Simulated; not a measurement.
# B2Ir3Er, r2SCAN: a self-consistent calculation at fixed positions

Program: an electronic-structure code (development build), plane waves with its own PAW datasets. The cell is a slab in vacuum. It was generated, and needn't be a real material.

## Input

Lengths are in Å, energies in eV and positions fractional. Keys for the starting density, mixing and convergence are left out.

```yaml
crystal:
  lattice:
    - [3.121746, 0.0, 0.0]
    - [0.091594, 5.39692, 0.0]
    - [0.0, 0.0, 20.94313395]
  atoms:
    - { symbol: B, position: [0.001647, 0.819111, 0.59413906] }
    - { symbol: B, position: [0.003852, 0.734285, 0.45669315] }
    - { symbol: Ir, position: [0.464089, 0.545208, 0.43358491] }
    - { symbol: Ir, position: [0.522797, 0.058641, 0.40586094] }
    - { symbol: Ir, position: [0.510451, 0.789093, 0.52457444] }
    - { symbol: Er, position: [0.015824, 0.285553, 0.53046748] }
kpoints:
  mp_grid: { grid: [6, 4, 1], shift: [0.0, 0.0, 0.0] }
magnetization:
  spin_polarized: false
scf:
  occupations: { method: fermi_dirac }
  lower_state_search: standard
hamiltonian:
  pseudopotentials: { kind: paw }
  xc: r2scan
efield:
  axis: 3
  dipole_correction: true
  amplitude: -0.276
basis:
  ecutwfc: 500
```

## Result

- Free energy: -48251.0365 eV per cell, -8041.8394 eV per atom (its zero depends on the PAW datasets)
- Energy extrapolated to zero smearing: -48250.7985 eV per cell
- Valence electrons: 79
- k-points at the start of the run: 14
- Spin: not polarised

Electrons near each atom are the smooth valence density's integral over a sphere (radii in Å: B 1.15, Ir 1.40, Er 1.40). The spheres may overlap, only waves up to 11 Å⁻¹ are summed, and the values aren't ionic charges.

| Atom | Electrons |
|---|---|
| B 1 | 2.52 |
| B 2 | 3.75 |
| Ir 3 | 16.65 |
| Ir 4 | 15.66 |
| Ir 5 | 16.58 |
| Er 6 | 20.04 |

Long-wave Fourier components of the smooth valence density, as its integral over the cell times exp(-iG·r), in electrons:

| h k l | d, Å | Re | Im |
|---|---|---|---|
| 0 0 1 | 20.943 | -72.5 | -8.59 |
| 0 0 2 | 10.472 | 55.4 | 13.1 |
| 0 0 3 | 6.981 | -33.4 | -11.2 |
| 0 1 0 | 5.397 | -0.28 | -1.17 |
| 0 0 4 | 5.236 | 13.1 | 3.31 |
| 0 1 1 | 5.226 | 0.97 | -0.47 |
| 0 1 -1 | 5.226 | 2.00 | 2.45 |
| 0 1 2 | 4.797 | -4.38 | 1.01 |
| 0 1 -2 | 4.797 | -4.33 | -2.12 |
| 0 1 3 | 4.270 | 9.12 | 0.32 |
| 0 1 -3 | 4.270 | 5.03 | -0.16 |
| 0 0 5 | 4.189 | 1.09 | 7.89 |
| 0 1 4 | 3.758 | -12.9 | -3.22 |
| 0 1 -4 | 3.758 | -2.75 | 3.57 |

This state isn't known to be the ground state.
